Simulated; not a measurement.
# K4O4Se4, PBE: a self-consistent calculation at fixed positions

Program: an electronic-structure code (development build), plane waves with its own PAW datasets. The cell is a known structure type with other elements put in, at an estimated volume. It was generated, and needn't be a real material.

## Input

Lengths are in Å, energies in eV and positions fractional. Keys for the starting density, mixing and convergence are left out.

```yaml
crystal:
  lattice:
    - [6.688604, 0.0, 0.0]
    - [0.0, 6.688604, 0.0]
    - [0.0, 0.0, 6.688604]
  atoms:
    - { symbol: K, position: [0.307, 0.307, 0.307] }
    - { symbol: K, position: [0.193, 0.693, 0.807] }
    - { symbol: K, position: [0.807, 0.193, 0.693] }
    - { symbol: K, position: [0.693, 0.807, 0.193] }
    - { symbol: O, position: [0.928, 0.928, 0.928] }
    - { symbol: O, position: [0.572, 0.072, 0.428] }
    - { symbol: O, position: [0.428, 0.572, 0.072] }
    - { symbol: O, position: [0.072, 0.428, 0.572] }
    - { symbol: Se, position: [0.572, 0.572, 0.572] }
    - { symbol: Se, position: [0.928, 0.428, 0.072] }
    - { symbol: Se, position: [0.072, 0.928, 0.428] }
    - { symbol: Se, position: [0.428, 0.072, 0.928] }
kpoints:
  mp_grid: { grid: [3, 3, 3], shift: [0.0, 0.0, 0.0] }
magnetization:
  spin_polarized: false
scf:
  occupations: { method: fermi_dirac }
  lower_state_search: "off"
hamiltonian:
  pseudopotentials: { kind: paw }
  xc: pbe
basis:
  ecutwfc: 420
```

## Result

- Free energy: -30280.6873 eV per cell, -2523.3906 eV per atom (its zero depends on the PAW datasets)
- Energy extrapolated to zero smearing: -30280.1802 eV per cell
- Valence electrons: 124
- k-points at the start of the run: 4
- Spin: not polarised

Electrons near each atom are the smooth valence density's integral over a sphere (radii in Å: K 1.40, O 0.95, Se 1.40). The spheres may overlap, only waves up to 11 Å⁻¹ are summed, and the values aren't ionic charges.

| Atom | Electrons |
|---|---|
| K 1 | 7.98 |
| K 2 | 7.98 |
| K 3 | 7.98 |
| K 4 | 7.98 |
| O 5 | 5.28 |
| O 6 | 5.28 |
| O 7 | 5.28 |
| O 8 | 5.28 |
| Se 9 | 14.56 |
| Se 10 | 14.56 |
| Se 11 | 14.56 |
| Se 12 | 14.56 |

Long-wave Fourier components of the smooth valence density, as its integral over the cell times exp(-iG·r), in electrons:

| h k l | d, Å | Re | Im |
|---|---|---|---|
| 0 1 1 | 4.730 | 0.00 | -3.53 |
| 0 1 -1 | 4.730 | 0.00 | -3.53 |
| 1 0 1 | 4.730 | 0.00 | -3.53 |
| 1 0 -1 | 4.730 | 0.00 | 3.53 |
| 1 1 0 | 4.730 | 0.00 | -3.53 |
| 1 -1 0 | 4.730 | 0.00 | -3.53 |
| 1 1 1 | 3.862 | -22.3 | 14.3 |
| 1 1 -1 | 3.862 | -22.3 | -14.3 |
| 1 -1 1 | 3.862 | -22.3 | -14.3 |
| 1 -1 -1 | 3.862 | -22.3 | 14.3 |
| 0 0 2 | 3.344 | 23.4 | 0.00 |
| 0 2 0 | 3.344 | 23.4 | 0.00 |
| 2 0 0 | 3.344 | 23.4 | 0.00 |
| 0 1 2 | 2.991 | 0.00 | 38.2 |

This state isn't known to be the ground state.
